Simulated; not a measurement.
# Ce2Ru4, HSE06: a self-consistent calculation at fixed positions

Program: an electronic-structure code (development build), plane waves with its own PAW datasets. The cell is a known structure type with other elements put in, at an estimated volume. It was generated, and needn't be a real material.

## Input

Lengths are in Å, energies in eV and positions fractional. Keys for the starting density, mixing and convergence are left out.

```yaml
crystal:
  lattice:
    - [0.0, 3.824327, 3.824327]
    - [3.824327, 0.0, 3.824327]
    - [3.824327, 3.824327, 0.0]
  atoms:
    - { symbol: Ce, position: [0.0, 0.0, 0.0] }
    - { symbol: Ce, position: [0.25, 0.25, 0.25] }
    - { symbol: Ru, position: [0.625, 0.625, 0.625] }
    - { symbol: Ru, position: [0.125, 0.625, 0.625] }
    - { symbol: Ru, position: [0.625, 0.625, 0.125] }
    - { symbol: Ru, position: [0.625, 0.125, 0.625] }
kpoints:
  mp_grid: { grid: [2, 2, 2], shift: [0, 0, 0] }
magnetization:
  spin_polarized: false
scf:
  occupations: { method: fermi_dirac }
hamiltonian:
  pseudopotentials: { kind: paw }
  xc: hse06
basis:
  ecutwfc: 420
```

## Result

The hybrid ran on the mesh above. Its free energy and density were then corrected to a 4×4×4 mesh, by adding the change that a PBE run showed between the two meshes.

- Free energy: -36679.3497 eV per cell, -6113.2249 eV per atom (its zero depends on the PAW datasets)
- Valence electrons: 88
- k-points at the start of the run: 3
- Spin: not polarised

Electrons near each atom are the smooth valence density's integral over a sphere (radii in Å: Ce 1.40, Ru 1.40). The spheres may overlap, only waves up to 11 Å⁻¹ are summed, and the values aren't ionic charges.

| Atom | Electrons |
|---|---|
| Ce 1 | 9.33 |
| Ce 2 | 9.33 |
| Ru 3 | 15.22 |
| Ru 4 | 15.22 |
| Ru 5 | 15.22 |
| Ru 6 | 15.22 |

Long-wave Fourier components of the smooth valence density, as its integral over the cell times exp(-iG·r), in electrons:

| h k l | d, Å | Re | Im |
|---|---|---|---|
| 0 0 1 | 4.416 | -10.4 | 10.4 |
| 0 1 0 | 4.416 | -10.4 | 10.4 |
| 1 0 0 | 4.416 | -10.4 | 10.4 |
| 1 1 1 | 4.416 | -10.4 | -10.4 |
| 0 1 -1 | 2.704 | 7.09 | 0.00 |
| 1 0 -1 | 2.704 | 7.09 | 0.00 |
| 1 1 2 | 2.704 | 7.09 | 0.00 |
| 1 2 1 | 2.704 | 7.09 | 0.00 |
| 1 -1 0 | 2.704 | 7.09 | 0.00 |
| 2 1 1 | 2.704 | 7.09 | 0.00 |
| 0 1 2 | 2.306 | 12.5 | 12.5 |
| 0 2 1 | 2.306 | 12.5 | 12.5 |
| 1 0 2 | 2.306 | 12.5 | 12.5 |
| 1 1 -1 | 2.306 | 12.5 | -12.5 |

This state isn't known to be the ground state.
